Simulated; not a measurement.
# Sr2MoMgO6, r2SCAN: a self-consistent calculation at fixed positions

Program: an electronic-structure code (development build), plane waves with its own PAW datasets. The cell is strained, with displaced atoms. It was generated, and needn't be a real material.

## Input

Lengths are in Å, energies in eV and positions fractional. Keys for the starting density, mixing and convergence are left out.

```yaml
crystal:
  lattice:
    - [-0.00511, 5.613603, 0.010159]
    - [5.61671, -0.003636, 0.001355]
    - [2.805533, 2.79622, -3.992948]
  atoms:
    - { symbol: Sr, position: [0.255419, 0.747946, 0.482502] }
    - { symbol: Sr, position: [0.748702, 0.263904, 0.482623] }
    - { symbol: Mo, position: [0.005067, 0.015462, 0.998975] }
    - { symbol: Mg, position: [0.518582, 0.486732, 0.997324] }
    - { symbol: O, position: [0.221605, 0.227392, 0.525832] }
    - { symbol: O, position: [0.757167, 0.758081, 0.508383] }
    - { symbol: O, position: [0.220749, 0.248957, 0.020555] }
    - { symbol: O, position: [0.77874, 0.740154, 0.978987] }
    - { symbol: O, position: [0.24645, 0.778219, 0.046981] }
    - { symbol: O, position: [0.727036, 0.214524, 0.979948] }
kpoints:
  mp_grid: { grid: [4, 4, 5], shift: [0.5, 0.0, 0.5] }
magnetization:
  spin_polarized: false
scf:
  occupations: { method: fermi_dirac }
  lower_state_search: "off"
hamiltonian:
  pseudopotentials: { kind: paw }
  xc: r2scan
basis:
  ecutwfc: 500
```

## Result

- Free energy: -17428.1081 eV per cell, -1742.8108 eV per atom (its zero depends on the PAW datasets)
- Energy extrapolated to zero smearing: -17428.1081 eV per cell
- Valence electrons: 80
- k-points at the start of the run: 40
- Spin: not polarised

Electrons near each atom are the smooth valence density's integral over a sphere (radii in Å: Sr 1.40, Mo 1.40, Mg 1.40, O 0.95). The spheres may overlap, only waves up to 11 Å⁻¹ are summed, and the values aren't ionic charges.

| Atom | Electrons |
|---|---|
| Sr 1 | 8.05 |
| Sr 2 | 8.01 |
| Mo 3 | 13.49 |
| Mg 4 | 9.98 |
| O 5 | 5.75 |
| O 6 | 5.73 |
| O 7 | 5.78 |
| O 8 | 5.72 |
| O 9 | 5.75 |
| O 10 | 5.78 |

Long-wave Fourier components of the smooth valence density, as its integral over the cell times exp(-iG·r), in electrons:

| h k l | d, Å | Re | Im |
|---|---|---|---|
| 1 0 0 | 4.603 | 4.23 | 0.80 |
| 0 1 0 | 4.597 | 4.14 | -1.40 |
| 0 1 1 | 4.596 | 4.78 | -1.98 |
| 1 0 1 | 4.586 | -0.75 | 0.66 |
| 0 0 1 | 3.999 | 15.3 | -0.87 |
| 1 -1 0 | 3.974 | 15.2 | -2.03 |
| 1 1 1 | 3.967 | 14.2 | -2.16 |
| 1 -1 -1 | 2.822 | 13.7 | -4.45 |
| 1 1 0 | 2.821 | 13.7 | -1.97 |
| 1 -1 1 | 2.815 | 13.5 | 1.05 |
| 1 1 2 | 2.812 | 11.7 | 0.77 |
| 0 2 1 | 2.808 | 15.1 | -0.22 |
| 2 0 1 | 2.807 | 14.1 | -1.70 |
| 1 0 -1 | 2.412 | 1.74 | 0.59 |

This state isn't known to be the ground state.
